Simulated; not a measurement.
# Tl2Ir2I2, PBE0: a self-consistent calculation at fixed positions

Program: an electronic-structure code (development build), plane waves with its own PAW datasets. The cell is a known structure type with other elements put in, at an estimated volume. It was generated, and needn't be a real material.

## Input

Lengths are in Å, energies in eV and positions fractional. Keys for the starting density, mixing and convergence are left out.

```yaml
crystal:
  lattice:
    - [4.04754334, 0.0, 0.0]
    - [0.0, 4.04754334, 0.0]
    - [0.0, 0.0, 9.27227761]
  atoms:
    - { symbol: Tl, position: [0.0, 0.5, 0.132], spin: 0.0 }
    - { symbol: Tl, position: [0.5, 0.0, 0.868], spin: 0.0 }
    - { symbol: Ir, position: [0.0, 0.0, 0.0], spin: 1.0 }
    - { symbol: Ir, position: [0.5, 0.5, 0.0], spin: 1.0 }
    - { symbol: I, position: [0.0, 0.5, 0.668], spin: 0.0 }
    - { symbol: I, position: [0.5, 0.0, 0.332], spin: 0.0 }
kpoints:
  mp_grid: { grid: [3, 3, 1], shift: [0, 0, 0] }
magnetization:
  spin_polarized: true
scf:
  occupations: { method: fermi_dirac, width: 0.0326 }
hamiltonian:
  pseudopotentials: { kind: paw }
  xc: pbe0
basis:
  ecutwfc: 420
```

## Result

The hybrid ran on the mesh above. Its free energy and density were then corrected to a 5×5×2 mesh, by adding the change that a PBE run showed between the two meshes.

- Free energy: -61781.4701 eV per cell, -10296.9117 eV per atom (its zero depends on the PAW datasets)
- Valence electrons: 94
- Spin: collinear
- Total spin moment of the cell: about 0.2 μB

Electrons near each atom are the smooth valence density's integral over a sphere (radii in Å: Tl 1.40, Ir 1.40, I 1.40). The spheres may overlap, only waves up to 11 Å⁻¹ are summed, and the values aren't ionic charges. The spin moments are the program's own, from other spheres that don't overlap.

| Atom | Electrons | Spin moment, μB |
|---|---|---|
| Tl 1 | 12.11 | 0.00 |
| Tl 2 | 12.11 | 0.00 |
| Ir 3 | 16.72 | 0.03 |
| Ir 4 | 16.72 | 0.03 |
| I 5 | 15.01 | 0.05 |
| I 6 | 15.01 | 0.05 |

Long-wave Fourier components of the smooth valence density, as its integral over the cell times exp(-iG·r), in electrons:

| h k l | d, Å | Re | Im |
|---|---|---|---|
| 0 0 1 | 9.272 | 32.4 | 0.00 |
| 0 0 2 | 4.636 | 11.6 | 0.00 |
| 0 1 1 | 3.709 | 0.00 | -8.44 |
| 0 1 -1 | 3.709 | 0.00 | 8.44 |
| 1 0 1 | 3.709 | 0.00 | 8.42 |
| 1 0 -1 | 3.709 | 0.00 | -8.42 |
| 0 0 3 | 3.091 | 30.0 | 0.00 |
| 0 1 2 | 3.049 | 0.00 | 31.5 |
| 0 1 -2 | 3.049 | 0.00 | -31.5 |
| 1 0 2 | 3.049 | 0.00 | -31.5 |
| 1 0 -2 | 3.049 | 0.00 | 31.5 |
| 1 1 0 | 2.862 | -13.1 | 0.00 |
| 1 -1 0 | 2.862 | -13.1 | 0.00 |
| 1 1 1 | 2.735 | 18.9 | 0.00 |

This state isn't known to be the ground state.
